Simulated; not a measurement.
# O2Ge4Se4Mn4, a composed functional +U: a self-consistent calculation at fixed positions

Program: an electronic-structure code (development build), plane waves with its own PAW datasets. The cell is a known structure type with other elements put in, at an estimated volume. It was generated, and needn't be a real material.

## Input

Lengths are in Å, energies in eV and positions fractional. Keys for the starting density, mixing and convergence are left out.

```yaml
crystal:
  lattice:
    - [4.213989, 0.0, 0.0]
    - [-2.106995, 3.649422, 0.0]
    - [0.0, 0.0, 17.929584]
  atoms:
    - { symbol: O, position: [0.3333, 0.6667, 0.75] }
    - { symbol: O, position: [0.6666, 0.3333, 0.25] }
    - { symbol: Ge, position: [0.3333, 0.6667, 0.3873] }
    - { symbol: Ge, position: [0.6666, 0.3333, 0.8873] }
    - { symbol: Ge, position: [0.3333, 0.6667, 0.1127] }
    - { symbol: Ge, position: [0.6667, 0.3334, 0.6127] }
    - { symbol: Se, position: [0.0, 0.0, 0.25] }
    - { symbol: Se, position: [0.0, 0.0, 0.75] }
    - { symbol: Se, position: [0.0, 0.0, 0.0] }
    - { symbol: Se, position: [0.0, 0.0, 0.5] }
    - { symbol: Mn, position: [0.3333, 0.6667, 0.6495] }
    - { symbol: Mn, position: [0.6666, 0.3333, 0.1495] }
    - { symbol: Mn, position: [0.3333, 0.6667, 0.8505] }
    - { symbol: Mn, position: [0.6667, 0.3334, 0.3505] }
kpoints:
  mp_grid: { grid: [5, 5, 1], shift: [0.0, 0.0, 0.5] }
magnetization:
  spin_polarized: false
scf:
  occupations: { method: methfessel_paxton, width: 0.0756 }
  lower_state_search: "off"
hamiltonian:
  pseudopotentials: { kind: paw }
  xc:
    exchange: { pbe: { weight: 1.0, kappa: 1.096, mu: 0.1642 } }
    correlation: lda
  hubbard:
    projectors: all-electron-ortho-atomic
    sites: [{ species: Mn, l: d, u_eff: 5.24 }]
basis:
  ecutwfc: 420
```

## Result

- Free energy: -55884.9860 eV per cell, -3991.7847 eV per atom (its zero depends on the PAW datasets)
- Energy extrapolated to zero smearing: -55884.9847 eV per cell
- Valence electrons: 192
- k-points at the start of the run: 13
- Spin: not polarised

Electrons near each atom are the smooth valence density's integral over a sphere (radii in Å: O 0.95, Ge 1.40, Se 1.40, Mn 1.40). The spheres may overlap, only waves up to 11 Å⁻¹ are summed, and the values aren't ionic charges.

| Atom | Electrons |
|---|---|
| O 1 | 5.71 |
| O 2 | 5.71 |
| Ge 3 | 12.78 |
| Ge 4 | 12.78 |
| Ge 5 | 12.78 |
| Ge 6 | 12.78 |
| Se 7 | 14.66 |
| Se 8 | 14.66 |
| Se 9 | 14.76 |
| Se 10 | 14.76 |
| Mn 11 | 14.76 |
| Mn 12 | 14.76 |
| Mn 13 | 14.76 |
| Mn 14 | 14.76 |

Eigenvalues of the Hubbard occupation matrices (for one spin):

- Mn 11 3d: 0.16 0.38 0.39 0.97 0.97
- Mn 12 3d: 0.16 0.38 0.39 0.97 0.97
- Mn 13 3d: 0.16 0.38 0.39 0.97 0.97
- Mn 14 3d: 0.16 0.38 0.39 0.97 0.97

Long-wave Fourier components of the smooth valence density, as its integral over the cell times exp(-iG·r), in electrons:

| h k l | d, Å | Re | Im |
|---|---|---|---|
| 0 0 2 | 8.965 | -20.6 | 0.00 |
| 0 0 4 | 4.482 | -21.6 | 0.00 |
| 0 1 0 | 3.649 | -0.66 | 0.01 |
| 1 -1 0 | 3.649 | -0.68 | -0.02 |
| 1 0 0 | 3.649 | -0.67 | -0.01 |
| 0 1 1 | 3.576 | -16.5 | 0.00 |
| 0 1 -1 | 3.576 | 16.5 | -0.01 |
| 1 -1 1 | 3.576 | -16.5 | -0.01 |
| 1 -1 -1 | 3.576 | 16.5 | 0.01 |
| 1 0 1 | 3.576 | 16.5 | 0.00 |
| 1 0 -1 | 3.576 | -16.5 | -0.01 |
| 0 1 2 | 3.380 | 8.44 | 0.00 |
| 0 1 -2 | 3.380 | 8.44 | 0.00 |
| 1 -1 2 | 3.380 | 8.44 | 0.00 |

A later search on this cell and these settings reached a lower state, so the state above isn't the ground state.
